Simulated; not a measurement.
# CuAl2, LDA: a self-consistent calculation at fixed positions

Program: an electronic-structure code (development build), plane waves with its own PAW datasets. The cell is a known structure type with other elements put in, at an estimated volume. It was generated, and needn't be a real material.

## Input

Lengths are in Å, energies in eV and positions fractional. Keys for the starting density, mixing and convergence are left out.

```yaml
crystal:
  lattice:
    - [0.0, 2.913322, 2.913322]
    - [2.913322, 0.0, 2.913322]
    - [2.913322, 2.913322, 0.0]
  atoms:
    - { symbol: Cu, position: [0.0, 0.0, 0.0] }
    - { symbol: Al, position: [0.25, 0.25, 0.25] }
    - { symbol: Al, position: [0.75, 0.75, 0.75] }
kpoints:
  mp_grid: { grid: [5, 5, 5], shift: [0.0, 0.0, 0.0] }
magnetization:
  spin_polarized: false
scf:
  occupations: { method: fermi_dirac, width: 0.0184 }
  lower_state_search: "off"
hamiltonian:
  pseudopotentials: { kind: paw }
  xc: lda
basis:
  ecutwfc: 420
```

## Result

- Free energy: -7582.0215 eV per cell, -2527.3405 eV per atom (its zero depends on the PAW datasets)
- Energy extrapolated to zero smearing: -7582.0206 eV per cell
- Valence electrons: 25
- k-points at the start of the run: 10
- Spin: not polarised

Electrons near each atom are the smooth valence density's integral over a sphere (radii in Å: Cu 1.40, Al 1.40). The spheres may overlap, only waves up to 11 Å⁻¹ are summed, and the values aren't ionic charges.

| Atom | Electrons |
|---|---|
| Cu 1 | 18.99 |
| Al 2 | 2.23 |
| Al 3 | 2.23 |

Long-wave Fourier components of the smooth valence density, as its integral over the cell times exp(-iG·r), in electrons:

| h k l | d, Å | Re | Im |
|---|---|---|---|
| 0 0 1 | 3.364 | 15.3 | 0.00 |
| 0 1 0 | 3.364 | 15.3 | 0.00 |
| 1 0 0 | 3.364 | 15.3 | 0.00 |
| 1 1 1 | 3.364 | 15.3 | 0.00 |
| 0 1 1 | 2.913 | 13.5 | 0.00 |
| 1 0 1 | 2.913 | 13.5 | 0.00 |
| 1 1 0 | 2.913 | 13.5 | 0.00 |
| 0 1 -1 | 2.060 | 11.3 | 0.00 |
| 1 0 -1 | 2.060 | 11.3 | 0.00 |
| 1 1 2 | 2.060 | 11.3 | 0.00 |
| 1 2 1 | 2.060 | 11.3 | 0.00 |
| 1 -1 0 | 2.060 | 11.3 | 0.00 |
| 2 1 1 | 2.060 | 11.3 | 0.00 |
| 0 1 2 | 1.757 | 10.0 | 0.00 |

This state isn't known to be the ground state.
